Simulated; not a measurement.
# Ba2RhMoO6, r2SCAN: a self-consistent calculation at fixed positions

Program: an electronic-structure code (development build), plane waves with its own PAW datasets. The cell is a known structure type with other elements put in, then strained and with its atoms displaced. It was generated, and needn't be a real material.

## Input

Lengths are in Å, energies in eV and positions fractional. Keys for the starting density, mixing and convergence are left out.

```yaml
crystal:
  lattice:
    - [-0.03006, 4.009405, 3.97612]
    - [4.038703, -0.01581, 3.96187]
    - [4.093317, 4.04977, -0.070424]
  atoms:
    - { symbol: Ba, position: [0.263381, 0.251643, 0.2258] }
    - { symbol: Ba, position: [0.754416, 0.747114, 0.735203] }
    - { symbol: Rh, position: [0.022363, 0.985385, 0.00278] }
    - { symbol: Mo, position: [0.49964, 0.498732, 0.518082] }
    - { symbol: O, position: [0.749821, 0.251127, 0.255111] }
    - { symbol: O, position: [0.248309, 0.740893, 0.27044] }
    - { symbol: O, position: [0.265198, 0.74139, 0.736629] }
    - { symbol: O, position: [0.73938, 0.267128, 0.738873] }
    - { symbol: O, position: [0.266647, 0.255226, 0.746748] }
    - { symbol: O, position: [0.744585, 0.736265, 0.251845] }
kpoints:
  mp_grid: { grid: [4, 4, 4], shift: [0.0, 0.0, 0.5] }
magnetization:
  spin_polarized: false
scf:
  occupations: { method: fermi_dirac }
  lower_state_search: "off"
hamiltonian:
  pseudopotentials: { kind: paw }
  xc: r2scan
basis:
  ecutwfc: 500
```

## Result

- Free energy: -26730.6614 eV per cell, -2673.0661 eV per atom (its zero depends on the PAW datasets)
- Energy extrapolated to zero smearing: -26730.5875 eV per cell
- Valence electrons: 87
- k-points at the start of the run: 32
- Spin: not polarised

Electrons near each atom are the smooth valence density's integral over a sphere (radii in Å: Ba 1.40, Rh 1.40, Mo 1.40, O 0.95). The spheres may overlap, only waves up to 11 Å⁻¹ are summed, and the values aren't ionic charges.

| Atom | Electrons |
|---|---|
| Ba 1 | 7.41 |
| Ba 2 | 7.41 |
| Rh 3 | 16.41 |
| Mo 4 | 13.63 |
| O 5 | 5.70 |
| O 6 | 5.75 |
| O 7 | 5.78 |
| O 8 | 5.77 |
| O 9 | 5.77 |
| O 10 | 5.74 |

Long-wave Fourier components of the smooth valence density, as its integral over the cell times exp(-iG·r), in electrons:

| h k l | d, Å | Re | Im |
|---|---|---|---|
| 0 0 1 | 4.729 | 1.84 | 0.90 |
| 1 0 0 | 4.667 | 1.24 | -1.83 |
| 0 1 0 | 4.645 | 1.20 | 1.15 |
| 1 1 1 | 4.620 | 1.34 | 0.12 |
| 0 1 1 | 4.080 | 22.2 | -2.17 |
| 1 0 1 | 4.037 | 22.0 | -4.43 |
| 1 1 0 | 4.003 | 22.2 | 0.01 |
| 1 0 -1 | 2.888 | 14.8 | 0.04 |
| 1 1 2 | 2.878 | 14.7 | -1.06 |
| 0 1 -1 | 2.863 | 14.8 | 1.00 |
| 1 -1 0 | 2.861 | 14.6 | -3.25 |
| 1 2 1 | 2.828 | 14.6 | -0.74 |
| 2 1 1 | 2.823 | 14.4 | -2.96 |
| 0 1 2 | 2.475 | 3.27 | 2.01 |

This state isn't known to be the ground state.
